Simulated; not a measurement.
# Pt2Sn2, r2SCAN: a self-consistent calculation at fixed positions

Program: an electronic-structure code (development build), plane waves with its own PAW datasets. The cell matches entry 1539840 of the Crystallography Open Database, at 1.004 times its volume per atom.

## Input

Lengths are in Å, energies in eV and positions fractional. Keys for the starting density, mixing and convergence are left out.

```yaml
crystal:
  lattice:
    - [4.1133972, 0.0, 0.0]
    - [-2.0566986, 3.56230411, 0.0]
    - [0.0, 0.0, 5.45716036]
  atoms:
    - { symbol: Pt, position: [0.0, 0.0, 0.0] }
    - { symbol: Pt, position: [0.0, 0.0, 0.5] }
    - { symbol: Sn, position: [0.3333, 0.6667, 0.25] }
    - { symbol: Sn, position: [0.6666, 0.3333, 0.75] }
kpoints:
  mp_grid: { grid: [5, 5, 4], shift: [0.0, 0.0, 0.0] }
magnetization:
  spin_polarized: false
scf:
  occupations: { method: tetrahedron }
  lower_state_search: "off"
hamiltonian:
  pseudopotentials: { kind: paw }
  xc: r2scan
basis:
  ecutwfc: 500
```

## Result

- Free energy: -37153.2835 eV per cell, -9288.3209 eV per atom (its zero depends on the PAW datasets)
- Valence electrons: 64
- k-points at the start of the run: 27
- Spin: not polarised

Electrons near each atom are the smooth valence density's integral over a sphere (radii in Å: Pt 1.40, Sn 1.40). The spheres may overlap, only waves up to 11 Å⁻¹ are summed, and the values aren't ionic charges.

| Atom | Electrons |
|---|---|
| Pt 1 | 17.20 |
| Pt 2 | 17.20 |
| Sn 3 | 12.34 |
| Sn 4 | 12.34 |

Long-wave Fourier components of the smooth valence density, as its integral over the cell times exp(-iG·r), in electrons:

| h k l | d, Å | Re | Im |
|---|---|---|---|
| 1 0 0 | 3.562 | 15.7 | 0.00 |
| 1 -1 0 | 3.562 | 15.7 | 0.00 |
| 0 1 0 | 3.562 | 15.7 | 0.00 |
| 1 0 1 | 2.983 | -14.0 | 0.00 |
| 1 0 -1 | 2.983 | 14.0 | 0.00 |
| 1 -1 1 | 2.983 | 14.0 | 0.00 |
| 1 -1 -1 | 2.983 | -14.0 | 0.00 |
| 0 1 1 | 2.983 | 14.0 | 0.00 |
| 0 1 -1 | 2.983 | -14.0 | 0.00 |
| 0 0 2 | 2.729 | 4.93 | 0.00 |
| 1 0 2 | 2.166 | 20.4 | 0.00 |
| 1 0 -2 | 2.166 | 20.4 | 0.00 |
| 1 -1 2 | 2.166 | 20.4 | 0.00 |
| 1 -1 -2 | 2.166 | 20.4 | 0.00 |

This state isn't known to be the ground state.
